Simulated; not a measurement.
# Nb3CsO10Sr2, a composed functional: a self-consistent calculation at fixed positions

Program: an electronic-structure code (development build), plane waves with its own PAW datasets. The cell is strained, with displaced atoms. It was generated, and needn't be a real material.

## Input

Lengths are in Å, energies in eV and positions fractional. Keys for the starting density, mixing and convergence are left out.

```yaml
crystal:
  lattice:
    - [3.86404518, -0.00602091, -0.01770775]
    - [-0.00602091, 3.88928021, -0.03019435]
    - [-0.06984857, -0.11910223, 15.93354443]
  atoms:
    - { symbol: Nb, position: [0.00910715, 0.98994641, 0.28847283] }
    - { symbol: Nb, position: [0.02545296, 0.00596124, 0.71862439] }
    - { symbol: Cs, position: [0.52176848, 0.49044967, 0.50669786] }
    - { symbol: Nb, position: [0.9896537, 0.99802199, 0.00060181] }
    - { symbol: O, position: [0.99962691, 0.97685273, 0.12761791] }
    - { symbol: O, position: [0.01800363, 0.01687191, 0.87115823] }
    - { symbol: O, position: [0.9993739, 0.48749994, 0.99993783] }
    - { symbol: O, position: [0.49256563, 0.98056982, 0.00352638] }
    - { symbol: Sr, position: [0.50836794, 0.51669881, 0.14905383] }
    - { symbol: Sr, position: [0.51437397, 0.52052821, 0.85223727] }
    - { symbol: O, position: [0.98433089, 0.01278482, 0.39423926] }
    - { symbol: O, position: [0.00507623, 0.99361013, 0.61773441] }
    - { symbol: O, position: [0.01965271, 0.52040052, 0.25905173] }
    - { symbol: O, position: [0.46280551, 0.00930452, 0.25448755] }
    - { symbol: O, position: [0.0214992, 0.50110849, 0.74203888] }
    - { symbol: O, position: [0.48097314, 0.00528893, 0.73965208] }
kpoints:
  mp_grid: { grid: [5, 5, 2], shift: [0.0, 0.0, 0.0] }
magnetization:
  spin_polarized: false
scf:
  occupations: { method: fermi_dirac }
  lower_state_search: "off"
hamiltonian:
  pseudopotentials: { kind: paw }
  xc:
    exchange: { pbe: { weight: 1.0, kappa: 1.083, mu: 0.2277 } }
    correlation: pbe
total_charge: 2
basis:
  ecutwfc: 420
```

## Result

- Free energy: -32196.4690 eV per cell, -2012.2793 eV per atom (its zero depends on the PAW datasets)
- Energy extrapolated to zero smearing: -32196.3003 eV per cell
- Valence electrons: 126
- k-points at the start of the run: 26
- Spin: not polarised

Electrons near each atom are the smooth valence density's integral over a sphere (radii in Å: Nb 1.40, Cs 1.40, O 0.95, Sr 1.40). The spheres may overlap, only waves up to 11 Å⁻¹ are summed, and the values aren't ionic charges.

| Atom | Electrons |
|---|---|
| Nb 1 | 12.62 |
| Nb 2 | 13.13 |
| Cs 3 | 6.66 |
| Nb 4 | 12.12 |
| O 5 | 5.59 |
| O 6 | 5.59 |
| O 7 | 5.77 |
| O 8 | 5.77 |
| Sr 9 | 8.02 |
| Sr 10 | 8.01 |
| O 11 | 5.75 |
| O 12 | 5.88 |
| O 13 | 5.74 |
| O 14 | 5.75 |
| O 15 | 5.73 |
| O 16 | 5.80 |

Long-wave Fourier components of the smooth valence density, as its integral over the cell times exp(-iG·r), in electrons:

| h k l | d, Å | Re | Im |
|---|---|---|---|
| 0 0 1 | 15.932 | 19.8 | 0.63 |
| 0 0 2 | 7.966 | -16.8 | -0.51 |
| 0 0 3 | 5.311 | 13.9 | -1.06 |
| 0 0 4 | 3.983 | 24.2 | -0.22 |
| 0 1 0 | 3.889 | 28.9 | 1.91 |
| 1 0 0 | 3.864 | 28.8 | -3.40 |
| 0 1 -1 | 3.791 | -0.43 | 1.50 |
| 0 1 1 | 3.765 | 3.06 | 1.76 |
| 1 0 -1 | 3.763 | 0.22 | -0.10 |
| 1 0 1 | 3.747 | 2.12 | 0.24 |
| 0 1 -2 | 3.516 | -7.17 | -0.90 |
| 1 0 -2 | 3.489 | -5.24 | 3.87 |
| 0 1 2 | 3.474 | -4.50 | -0.64 |
| 1 0 2 | 3.464 | -6.17 | 6.63 |

This state isn't known to be the ground state.
